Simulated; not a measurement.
# Ba2Hg2Ge2Se8, a composed functional: a self-consistent calculation at fixed positions

Program: an electronic-structure code (development build), plane waves with its own PAW datasets. The cell is a slab in vacuum. It was generated, and needn't be a real material.

## Input

Lengths are in Å, energies in eV and positions fractional. Keys for the starting density, mixing and convergence are left out.

```yaml
crystal:
  lattice:
    - [11.181281, 0.0, 0.0]
    - [-0.415854, 11.329274, 0.0]
    - [0.0, 0.0, 19.03395169]
  atoms:
    - { symbol: Ba, position: [0.595979, 0.008942, 0.55011915] }
    - { symbol: Ba, position: [0.596709, 0.510682, 0.55342957] }
    - { symbol: Hg, position: [0.935715, 0.754769, 0.53218119] }
    - { symbol: Hg, position: [0.264294, 0.252865, 0.52674336] }
    - { symbol: Ge, position: [0.315902, 0.755421, 0.54893043] }
    - { symbol: Ge, position: [0.881847, 0.255866, 0.54714735] }
    - { symbol: Se, position: [0.367567, 0.423641, 0.44657043] }
    - { symbol: Se, position: [0.825392, 0.576304, 0.44801347] }
    - { symbol: Se, position: [0.366242, 0.083586, 0.45147748] }
    - { symbol: Se, position: [0.828856, 0.922361, 0.44681975] }
    - { symbol: Se, position: [0.493093, 0.752612, 0.48302787] }
    - { symbol: Se, position: [0.702888, 0.249406, 0.48591537] }
    - { symbol: Se, position: [0.157151, 0.750812, 0.46235456] }
    - { symbol: Se, position: [0.034233, 0.253826, 0.46396047] }
kpoints:
  mp_grid: { grid: [2, 2, 1], shift: [0.0, 0.0, 0.0] }
magnetization:
  spin_polarized: false
scf:
  occupations: { method: fermi_dirac }
  lower_state_search: "off"
hamiltonian:
  pseudopotentials: { kind: paw }
  xc: { exchange: { rpbe: 0.74, rpw86: 0.26 }, correlation: pbe }
efield:
  axis: 3
  dipole_correction: true
basis:
  ecutwfc: 420
```

## Result

- Free energy: -92107.0164 eV per cell, -6579.0726 eV per atom (its zero depends on the PAW datasets)
- Energy extrapolated to zero smearing: -92106.7480 eV per cell
- Valence electrons: 216
- k-points at the start of the run: 4
- Spin: not polarised

Electrons near each atom are the smooth valence density's integral over a sphere (radii in Å: Ba 1.40, Hg 1.40, Ge 1.40, Se 1.40). The spheres may overlap, only waves up to 11 Å⁻¹ are summed, and the values aren't ionic charges.

| Atom | Electrons |
|---|---|
| Ba 1 | 7.32 |
| Ba 2 | 7.31 |
| Hg 3 | 18.42 |
| Hg 4 | 18.47 |
| Ge 5 | 12.76 |
| Ge 6 | 12.85 |
| Se 7 | 14.70 |
| Se 8 | 14.67 |
| Se 9 | 14.71 |
| Se 10 | 14.66 |
| Se 11 | 14.97 |
| Se 12 | 14.99 |
| Se 13 | 14.81 |
| Se 14 | 14.86 |

Long-wave Fourier components of the smooth valence density, as its integral over the cell times exp(-iG·r), in electrons:

| h k l | d, Å | Re | Im |
|---|---|---|---|
| 0 0 1 | 19.034 | -206 | -9.48 |
| 0 1 0 | 11.329 | -0.17 | -0.40 |
| 1 0 0 | 11.174 | 3.35 | -2.48 |
| 0 1 1 | 9.735 | -0.39 | 1.01 |
| 0 1 -1 | 9.735 | 0.40 | 0.30 |
| 1 0 1 | 9.636 | -4.51 | 1.38 |
| 1 0 -1 | 9.636 | -2.33 | 3.96 |
| 0 0 2 | 9.517 | 178 | 17.8 |
| 1 -1 0 | 8.105 | 3.58 | -3.05 |
| 1 1 0 | 7.814 | -3.69 | 2.66 |
| 1 -1 1 | 7.457 | -5.87 | -3.12 |
| 1 -1 -1 | 7.457 | -0.22 | 8.62 |
| 0 1 2 | 7.287 | 1.16 | -2.00 |
| 0 1 -2 | 7.287 | -0.26 | -0.72 |

This state isn't known to be the ground state.
